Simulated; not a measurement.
# VK3O8C, a composed functional: a self-consistent calculation at fixed positions

Program: an electronic-structure code (development build), plane waves with its own PAW datasets. The cell is strained, with displaced atoms. It was generated, and needn't be a real material.

## Input

Lengths are in Å, energies in eV and positions fractional. Keys for the starting density, mixing and convergence are left out.

```yaml
crystal:
  lattice:
    - [4.48754256, 4.63577629, -0.01714019]
    - [4.492145, -4.6402317, 0.02986692]
    - [3.02798476, 0.02227465, -4.64210267]
  atoms:
    - { symbol: V, position: [0.40852602, 0.435608, 0.78028121] }
    - { symbol: K, position: [0.98908908, 0.99098298, 0.70387002] }
    - { symbol: K, position: [0.77602465, 0.33842465, 0.14941171] }
    - { symbol: K, position: [0.34461617, 0.75514694, 0.17001406] }
    - { symbol: O, position: [0.29630428, 0.30013413, 0.14665981] }
    - { symbol: O, position: [0.67110097, 0.68294657, 0.71487962] }
    - { symbol: O, position: [0.66758134, 0.65216666, 0.31437825] }
    - { symbol: O, position: [0.93442099, 0.94216715, 0.30561757] }
    - { symbol: O, position: [0.43253231, 0.17999396, 0.67610748] }
    - { symbol: O, position: [0.1651515, 0.42695018, 0.70588645] }
    - { symbol: O, position: [0.64481447, 0.24746905, 0.7286517] }
    - { symbol: O, position: [0.25246407, 0.64646111, 0.73329965] }
    - { symbol: C, position: [0.74686058, 0.74161768, 0.46872424] }
kpoints:
  mp_grid: { grid: [3, 3, 4], shift: [0.0, 0.0, 0.5] }
magnetization:
  spin_polarized: false
scf:
  occupations: { method: fermi_dirac }
  lower_state_search: "off"
hamiltonian:
  pseudopotentials: { kind: paw }
  xc: { exchange: r2scan, correlation: pbe }
basis:
  ecutwfc: 500
```

## Result

- Free energy: -12344.2495 eV per cell, -949.5577 eV per atom (its zero depends on the PAW datasets)
- Energy extrapolated to zero smearing: -12344.2495 eV per cell
- Valence electrons: 92
- k-points at the start of the run: 18
- Spin: not polarised

Electrons near each atom are the smooth valence density's integral over a sphere (radii in Å: V 1.40, K 1.40, O 0.95, C 1.06). The spheres may overlap, only waves up to 11 Å⁻¹ are summed, and the values aren't ionic charges.

| Atom | Electrons |
|---|---|
| V 1 | 14.48 |
| K 2 | 7.86 |
| K 3 | 7.87 |
| K 4 | 7.87 |
| O 5 | 5.66 |
| O 6 | 6.21 |
| O 7 | 5.83 |
| O 8 | 5.76 |
| O 9 | 5.58 |
| O 10 | 5.64 |
| O 11 | 5.59 |
| O 12 | 5.70 |
| C 13 | 5.64 |

Long-wave Fourier components of the smooth valence density, as its integral over the cell times exp(-iG·r), in electrons:

| h k l | d, Å | Re | Im |
|---|---|---|---|
| 0 1 0 | 5.864 | -14.4 | -2.04 |
| 1 0 0 | 5.827 | -12.5 | -2.68 |
| 1 0 1 | 4.760 | 7.37 | -15.5 |
| 0 1 1 | 4.729 | 4.13 | -15.8 |
| 0 0 1 | 4.646 | -2.46 | 15.6 |
| 1 -1 0 | 4.638 | 20.5 | 3.01 |
| 1 1 1 | 4.281 | -15.3 | 0.31 |
| 1 1 0 | 3.764 | 12.5 | 10.7 |
| 1 -1 1 | 3.299 | -9.40 | 7.01 |
| 1 -1 -1 | 3.266 | -6.40 | -4.02 |
| 2 0 1 | 3.149 | 2.97 | 16.8 |
| 0 2 1 | 3.143 | 2.89 | 18.4 |
| 0 1 -1 | 3.070 | -12.8 | 1.65 |
| 1 0 -1 | 3.051 | -11.9 | 1.32 |

This state isn't known to be the ground state.
